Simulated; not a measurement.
# Nb2Cu4S8K2, RPBE: a self-consistent calculation at fixed positions

Program: an electronic-structure code (development build), plane waves with its own PAW datasets. The cell is a known structure type with other elements put in, then strained and with its atoms displaced. It was generated, and needn't be a real material.

## Input

Lengths are in Å, energies in eV and positions fractional. Keys for the starting density, mixing and convergence are left out.

```yaml
crystal:
  lattice:
    - [-7.514409, 0.030878, 0.008926]
    - [-0.006612, -0.031476, 5.485581]
    - [-0.041255, 9.153456, 2.690569]
  atoms:
    - { symbol: Nb, position: [0.75009, 0.399761, 0.226213] }
    - { symbol: Nb, position: [0.262347, 0.612116, 0.781102] }
    - { symbol: Cu, position: [0.003561, 0.468513, 0.996917] }
    - { symbol: Cu, position: [0.489179, 0.454545, 0.990987] }
    - { symbol: S, position: [0.769209, 0.751055, 0.011507] }
    - { symbol: S, position: [0.254182, 0.77478, 0.991054] }
    - { symbol: K, position: [0.743257, 0.924278, 0.621944] }
    - { symbol: K, position: [0.246508, 0.572149, 0.36559] }
    - { symbol: S, position: [0.748619, 0.527974, 0.43895] }
    - { symbol: S, position: [0.251745, 0.962674, 0.567894] }
    - { symbol: Cu, position: [0.73898, 0.921938, 0.217179] }
    - { symbol: Cu, position: [0.249587, 0.092732, 0.774516] }
    - { symbol: S, position: [0.005832, 0.149023, 0.226837] }
    - { symbol: S, position: [0.974043, 0.344916, 0.796134] }
    - { symbol: S, position: [0.490821, 0.153787, 0.221784] }
    - { symbol: S, position: [0.502458, 0.382063, 0.771259] }
kpoints:
  mp_grid: { grid: [3, 4, 2], shift: [0.5, 0.5, 0.0] }
magnetization:
  spin_polarized: false
scf:
  occupations: { method: fermi_dirac }
  lower_state_search: "off"
hamiltonian:
  pseudopotentials: { kind: paw }
  xc: rpbe
basis:
  ecutwfc: 420
```

## Result

- Free energy: -45980.9278 eV per cell, -2873.8080 eV per atom (its zero depends on the PAW datasets)
- Energy extrapolated to zero smearing: -45980.9275 eV per cell
- Valence electrons: 168
- k-points at the start of the run: 12
- Spin: not polarised

Electrons near each atom are the smooth valence density's integral over a sphere (radii in Å: Nb 1.40, Cu 1.40, S 1.32, K 1.40). The spheres may overlap, only waves up to 11 Å⁻¹ are summed, and the values aren't ionic charges.

| Atom | Electrons |
|---|---|
| Nb 1 | 11.53 |
| Nb 2 | 11.57 |
| Cu 3 | 18.72 |
| Cu 4 | 18.64 |
| S 5 | 5.36 |
| S 6 | 5.39 |
| K 7 | 7.80 |
| K 8 | 7.80 |
| S 9 | 5.36 |
| S 10 | 5.37 |
| Cu 11 | 18.68 |
| Cu 12 | 18.70 |
| S 13 | 5.39 |
| S 14 | 5.30 |
| S 15 | 5.42 |
| S 16 | 5.53 |

Long-wave Fourier components of the smooth valence density, as its integral over the cell times exp(-iG·r), in electrons:

| h k l | d, Å | Re | Im |
|---|---|---|---|
| 0 0 1 | 9.168 | 40.9 | 1.04 |
| 1 0 0 | 7.514 | -1.82 | -1.22 |
| 1 0 1 | 5.835 | 48.9 | -2.38 |
| 1 0 -1 | 5.788 | -47.0 | -0.72 |
| 0 1 0 | 5.272 | -19.8 | -6.11 |
| 0 1 1 | 5.239 | -25.9 | -7.20 |
| 0 0 2 | 4.584 | -17.6 | 2.08 |
| 1 -1 0 | 4.316 | 5.17 | 3.85 |
| 1 1 0 | 4.316 | -5.92 | 4.06 |
| 1 1 1 | 4.307 | 13.0 | 2.07 |
| 1 -1 -1 | 4.288 | -13.2 | -5.64 |
| 0 1 -1 | 4.106 | -33.9 | -7.53 |
| 0 1 2 | 4.059 | -39.1 | -11.3 |
| 1 0 2 | 3.928 | 26.9 | 0.41 |

This state isn't known to be the ground state.
